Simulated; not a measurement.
# Re4Co4B4, r2SCAN with spin-orbit coupling: a self-consistent calculation at fixed positions

Program: an electronic-structure code (development build), plane waves with its own PAW datasets. The cell is strained, with displaced atoms. It was generated, and needn't be a real material.

## Input

Lengths are in Å, energies in eV and positions fractional. Keys for the starting density, mixing and convergence are left out.

```yaml
crystal:
  lattice:
    - [5.716199, -0.014063, 0.01457]
    - [-0.00802, 3.26945, -0.000408]
    - [0.016908, -0.00083, 6.61625]
  atoms:
    - { symbol: Re, position: [0.006829, 0.277881, 0.188479] }
    - { symbol: Re, position: [0.487414, 0.772244, 0.675917] }
    - { symbol: Re, position: [0.520673, 0.249782, 0.318806] }
    - { symbol: Re, position: [0.99004, 0.743386, 0.827482] }
    - { symbol: Co, position: [0.146401, 0.254789, 0.564808] }
    - { symbol: Co, position: [0.358857, 0.759935, 0.06473] }
    - { symbol: Co, position: [0.652405, 0.261132, 0.935147] }
    - { symbol: Co, position: [0.861417, 0.73004, 0.431692] }
    - { symbol: B, position: [0.756054, 0.254091, 0.62106] }
    - { symbol: B, position: [0.71982, 0.732658, 0.127903] }
    - { symbol: B, position: [0.265191, 0.242092, 0.871781] }
    - { symbol: B, position: [0.241214, 0.734637, 0.374598] }
kpoints:
  mp_grid: { grid: [3, 6, 3], shift: [0.5, 0.5, 0.5] }
magnetization:
  noncollinear: true
  spin_orbit: true
scf:
  occupations: { method: fermi_dirac }
hamiltonian:
  pseudopotentials: { kind: paw_fr }
  xc: r2scan
basis:
  ecutwfc: 500
```

## Result

- Free energy: -64573.7575 eV per cell, -5381.1465 eV per atom (its zero depends on the PAW datasets)
- Energy extrapolated to zero smearing: -64573.5942 eV per cell
- Valence electrons: 140
- k-points at the start of the run: 27
- Spin: spinor wavefunctions, with every site's spin moment under 0.01 μB

Electrons near each atom are the smooth valence density's integral over a sphere (radii in Å: Re 1.40, Co 1.39, B 1.15). The spheres may overlap, only waves up to 11 Å⁻¹ are summed, and the values aren't ionic charges.

| Atom | Electrons |
|---|---|
| Re 1 | 13.86 |
| Re 2 | 13.88 |
| Re 3 | 13.93 |
| Re 4 | 13.82 |
| Co 5 | 17.62 |
| Co 6 | 17.63 |
| Co 7 | 17.64 |
| Co 8 | 17.73 |
| B 9 | 3.12 |
| B 10 | 3.19 |
| B 11 | 3.10 |
| B 12 | 3.12 |

Long-wave Fourier components of the smooth valence density, as its integral over the cell times exp(-iG·r), in electrons:

| h k l | d, Å | Re | Im |
|---|---|---|---|
| 0 0 1 | 6.616 | -0.26 | -1.09 |
| 1 0 0 | 5.716 | 0.30 | 1.04 |
| 1 0 1 | 4.336 | -13.4 | 0.62 |
| 1 0 -1 | 4.314 | -15.7 | 1.32 |
| 0 0 2 | 3.308 | 13.1 | 1.19 |
| 0 1 0 | 3.269 | -3.14 | -0.05 |
| 0 1 -1 | 2.931 | 5.54 | -1.29 |
| 0 1 1 | 2.931 | -4.44 | 2.91 |
| 1 0 2 | 2.869 | -25.6 | 2.13 |
| 2 0 0 | 2.858 | 13.7 | -0.05 |
| 1 0 -2 | 2.857 | 25.3 | -3.06 |
| 1 -1 0 | 2.844 | -5.28 | -2.13 |
| 1 1 0 | 2.832 | -2.72 | -2.59 |
| 2 0 1 | 2.629 | 12.7 | -0.73 |

A later search on this cell and these settings reached a state 4.3 meV per atom lower, so the state above isn't the ground state.
